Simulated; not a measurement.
# N6O11Cd2Cs2, a composed functional: a self-consistent calculation at fixed positions

Program: an electronic-structure code (development build), plane waves with its own PAW datasets. The cell is a crystal's, with a point defect. It was generated, and needn't be a real material.

## Input

Lengths are in Å, energies in eV and positions fractional. Keys for the starting density, mixing and convergence are left out.

```yaml
crystal:
  lattice:
    - [3.813767, 6.61863, -0.007667]
    - [-3.764034, 2.173898, 3.103837]
    - [3.799374, -2.205096, 6.273363]
  atoms:
    - { symbol: "N", position: [0.280753, 0.085752, 0.758966] }
    - { symbol: "N", position: [0.775405, 0.082868, 0.267359] }
    - { symbol: "N", position: [0.207568, 0.015422, 0.303995] }
    - { symbol: "N", position: [0.694169, 0.062392, 0.794624] }
    - { symbol: "N", position: [0.032281, 0.488895, 0.063165] }
    - { symbol: "N", position: [0.51904, 0.470664, 0.570108] }
    - { symbol: O, position: [0.620984, 0.016731, 0.256188] }
    - { symbol: O, position: [0.297098, 0.870895, 0.299831] }
    - { symbol: O, position: [0.809453, 0.872596, 0.793196] }
    - { symbol: O, position: [0.063694, 0.61044, 0.931838] }
    - { symbol: O, position: [0.569186, 0.602995, 0.454675] }
    - { symbol: Cd, position: [0.991908, 0.024354, 0.031956] }
    - { symbol: Cd, position: [0.508854, 0.017748, 0.523627] }
    - { symbol: O, position: [0.342185, 0.075559, 0.905606] }
    - { symbol: O, position: [0.83162, 0.07629, 0.410855] }
    - { symbol: O, position: [0.249859, 0.237032, 0.323709] }
    - { symbol: O, position: [0.757823, 0.259248, 0.818206] }
    - { symbol: O, position: [0.431198, 0.572983, 0.670564] }
    - { symbol: O, position: [0.924273, 0.581699, 0.157303] }
    - { symbol: Cs, position: [0.006083, 0.552944, 0.55775] }
    - { symbol: Cs, position: [0.503835, 0.553552, 0.04214] }
kpoints:
  mp_grid: { grid: [3, 4, 3], shift: [0.5, 0.5, 0.0] }
magnetization:
  spin_polarized: false
scf:
  occupations: { method: fermi_dirac }
  lower_state_search: "off"
hamiltonian:
  pseudopotentials: { kind: paw }
  xc: { exchange: r2scan, correlation: pbesol }
total_charge: 1
basis:
  ecutwfc: 500
```

## Result

- Free energy: -36513.8883 eV per cell, -1738.7566 eV per atom (its zero depends on the PAW datasets)
- Energy extrapolated to zero smearing: -36513.7959 eV per cell
- Valence electrons: 153
- k-points at the start of the run: 18
- Spin: not polarised

Electrons near each atom are the smooth valence density's integral over a sphere (radii in Å: N 1.02, O 0.95, Cd 1.40, Cs 1.40). The spheres may overlap, only waves up to 11 Å⁻¹ are summed, and the values aren't ionic charges.

| Atom | Electrons |
|---|---|
| N 1 | 5.23 |
| N 2 | 6.38 |
| N 3 | 7.11 |
| N 4 | 6.05 |
| N 5 | 6.33 |
| N 6 | 6.63 |
| O 7 | 6.06 |
| O 8 | 6.57 |
| O 9 | 5.82 |
| O 10 | 6.08 |
| O 11 | 6.15 |
| Cd 12 | 18.42 |
| Cd 13 | 18.57 |
| O 14 | 5.91 |
| O 15 | 6.15 |
| O 16 | 6.02 |
| O 17 | 6.14 |
| O 18 | 6.20 |
| O 19 | 6.08 |
| Cs 20 | 6.69 |
| Cs 21 | 6.69 |

Long-wave Fourier components of the smooth valence density, as its integral over the cell times exp(-iG·r), in electrons:

| h k l | d, Å | Re | Im |
|---|---|---|---|
| 0 0 1 | 7.658 | -1.07 | -4.40 |
| 1 0 0 | 7.639 | -4.33 | 5.93 |
| 1 0 -1 | 5.415 | 44.9 | 8.88 |
| 1 0 1 | 5.401 | 34.8 | -11.0 |
| 0 1 0 | 5.341 | 34.0 | -4.69 |
| 0 1 1 | 4.400 | -1.74 | -7.81 |
| 1 1 0 | 4.378 | -2.43 | 5.72 |
| 1 -1 0 | 4.377 | -5.31 | 3.47 |
| 0 1 -1 | 4.362 | -1.69 | 8.11 |
| 0 0 2 | 3.829 | 14.5 | 4.58 |
| 2 0 0 | 3.819 | 24.6 | 5.97 |
| 1 -1 -1 | 3.815 | 14.7 | -2.40 |
| 1 1 1 | 3.811 | 9.57 | 1.35 |
| 1 1 -1 | 3.791 | 24.7 | 1.33 |

This state isn't known to be the ground state.
